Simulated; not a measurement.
# SiSe2, a composed functional: a self-consistent calculation at fixed positions

Program: an electronic-structure code (development build), plane waves with its own PAW datasets. The cell is a known structure type with other elements put in, then strained and with its atoms displaced. It was generated, and needn't be a real material.

## Input

Lengths are in Å, energies in eV and positions fractional. Keys for the starting density, mixing and convergence are left out.

```yaml
crystal:
  lattice:
    - [4.036367, -0.036039, -0.031643]
    - [-2.049394, 3.507192, -0.012416]
    - [-0.049608, -0.051118, 6.24633]
  atoms:
    - { symbol: Si, position: [0.024268, 0.066343, 0.002679] }
    - { symbol: Se, position: [0.391336, 0.692281, 0.247373] }
    - { symbol: Se, position: [0.698117, 0.301745, 0.709669] }
kpoints:
  mp_grid: { grid: [5, 5, 3], shift: [0.5, 0.0, 0.0] }
magnetization:
  spin_polarized: false
scf:
  occupations: { method: fermi_dirac }
  lower_state_search: "off"
hamiltonian:
  pseudopotentials: { kind: paw }
  xc: { exchange: { pbe: 0.17, rpw86: 0.83 }, correlation: lda }
basis:
  ecutwfc: 420
```

## Result

- Free energy: -11730.1366 eV per cell, -3910.0455 eV per atom (its zero depends on the PAW datasets)
- Energy extrapolated to zero smearing: -11730.0990 eV per cell
- Valence electrons: 36
- k-points at the start of the run: 38
- Spin: not polarised

Electrons near each atom are the smooth valence density's integral over a sphere (radii in Å: Si 1.40, Se 1.40). The spheres may overlap, only waves up to 11 Å⁻¹ are summed, and the values aren't ionic charges.

| Atom | Electrons |
|---|---|
| Si 1 | 2.77 |
| Se 2 | 14.76 |
| Se 3 | 14.70 |

Long-wave Fourier components of the smooth valence density, as its integral over the cell times exp(-iG·r), in electrons:

| h k l | d, Å | Re | Im |
|---|---|---|---|
| 0 0 1 | 6.245 | -0.55 | -0.46 |
| 1 -1 0 | 3.521 | -11.9 | 4.46 |
| 0 1 0 | 3.488 | -6.70 | -0.69 |
| 1 0 0 | 3.466 | -11.6 | 3.51 |
| 0 0 2 | 3.123 | -19.8 | -5.82 |
| 1 -1 -1 | 3.075 | -13.8 | 7.20 |
| 0 1 -1 | 3.067 | -18.7 | 1.85 |
| 1 -1 1 | 3.060 | 20.0 | -2.95 |
| 1 0 -1 | 3.059 | 18.8 | -8.01 |
| 0 1 1 | 3.024 | 21.9 | 2.84 |
| 1 0 1 | 3.003 | -15.2 | 2.22 |
| 0 1 -2 | 2.346 | 9.81 | -2.57 |
| 1 0 -2 | 2.346 | 5.96 | -3.44 |
| 1 -1 -2 | 2.343 | 11.7 | -7.22 |

This state isn't known to be the ground state.
